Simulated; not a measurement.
# EuF2, PBE with spin-orbit coupling: a self-consistent calculation at fixed positions

Program: an electronic-structure code (development build), plane waves with its own PAW datasets. The cell is strained, with displaced atoms. It was generated, and needn't be a real material.

## Input

Lengths are in Å, energies in eV and positions fractional. Keys for the starting density, mixing and convergence are left out.

```yaml
crystal:
  lattice:
    - [0.010169, 2.936561, 2.971856]
    - [2.963259, 0.021945, 2.960079]
    - [2.958745, 2.920271, 0.026459]
  atoms:
    - { symbol: Eu, position: [0.980222, 0.018248, 0.999514], spin: 7, spin_axis: [0.7117, 0.70245, 0.00636] }
    - { symbol: F, position: [0.262072, 0.268859, 0.245794] }
    - { symbol: F, position: [0.768765, 0.802059, 0.703548] }
kpoints:
  mp_grid: { grid: [5, 5, 5], shift: [0.0, 0.0, 0.0] }
magnetization:
  noncollinear: true
  spin_orbit: true
scf:
  occupations: { method: fermi_dirac }
hamiltonian:
  pseudopotentials: { kind: paw_fr }
  xc: pbe
basis:
  ecutwfc: 420
```

## Result

- Free energy: -10398.1234 eV per cell, -3466.0411 eV per atom (its zero depends on the PAW datasets)
- Energy extrapolated to zero smearing: -10398.1125 eV per cell
- Valence electrons: 31
- k-points at the start of the run: 125
- Spin: spinor wavefunctions
- Total spin moment of the cell: about (4.9, -3.9, 3.1) μB

Electrons near each atom are the smooth valence density's integral over a sphere (radii in Å: Eu 1.40, F 0.96). The spheres may overlap, only waves up to 11 Å⁻¹ are summed, and the values aren't ionic charges. The spin moments are the program's own, under a smooth weight round each atom that overlaps its neighbours', so an atom can show some of a neighbour's spin and they needn't add up to the total.

| Atom | Electrons | Spin moment (x, y, z), μB |
|---|---|---|
| Eu 1 | 14.83 | 4.53, -3.61, 2.88 |
| F 2 | 6.71 | 0.05, -0.04, 0.03 |
| F 3 | 6.71 | 0.06, -0.05, 0.04 |

Long-wave Fourier components of the smooth valence density, as its integral over the cell times exp(-iG·r), in electrons:

| h k l | d, Å | Re | Im |
|---|---|---|---|
| 1 1 1 | 3.420 | 11.0 | 0.12 |
| 1 0 0 | 3.404 | 11.1 | 1.31 |
| 0 1 0 | 3.385 | 12.0 | -1.52 |
| 0 0 1 | 3.379 | 9.29 | -0.20 |
| 0 1 1 | 2.956 | -1.31 | -0.38 |
| 1 1 0 | 2.953 | -0.64 | 3.52 |
| 1 0 1 | 2.917 | -1.30 | 0.55 |
| 1 2 1 | 2.094 | 14.3 | -3.80 |
| 2 1 1 | 2.089 | 14.6 | -1.25 |
| 1 0 -1 | 2.084 | 14.4 | -1.32 |
| 1 1 2 | 2.078 | 14.7 | 0.09 |
| 1 -1 0 | 2.074 | 14.5 | 2.57 |
| 0 1 -1 | 2.062 | 13.8 | -3.75 |
| 2 2 1 | 1.788 | 5.71 | -0.29 |

This state isn't known to be the ground state.
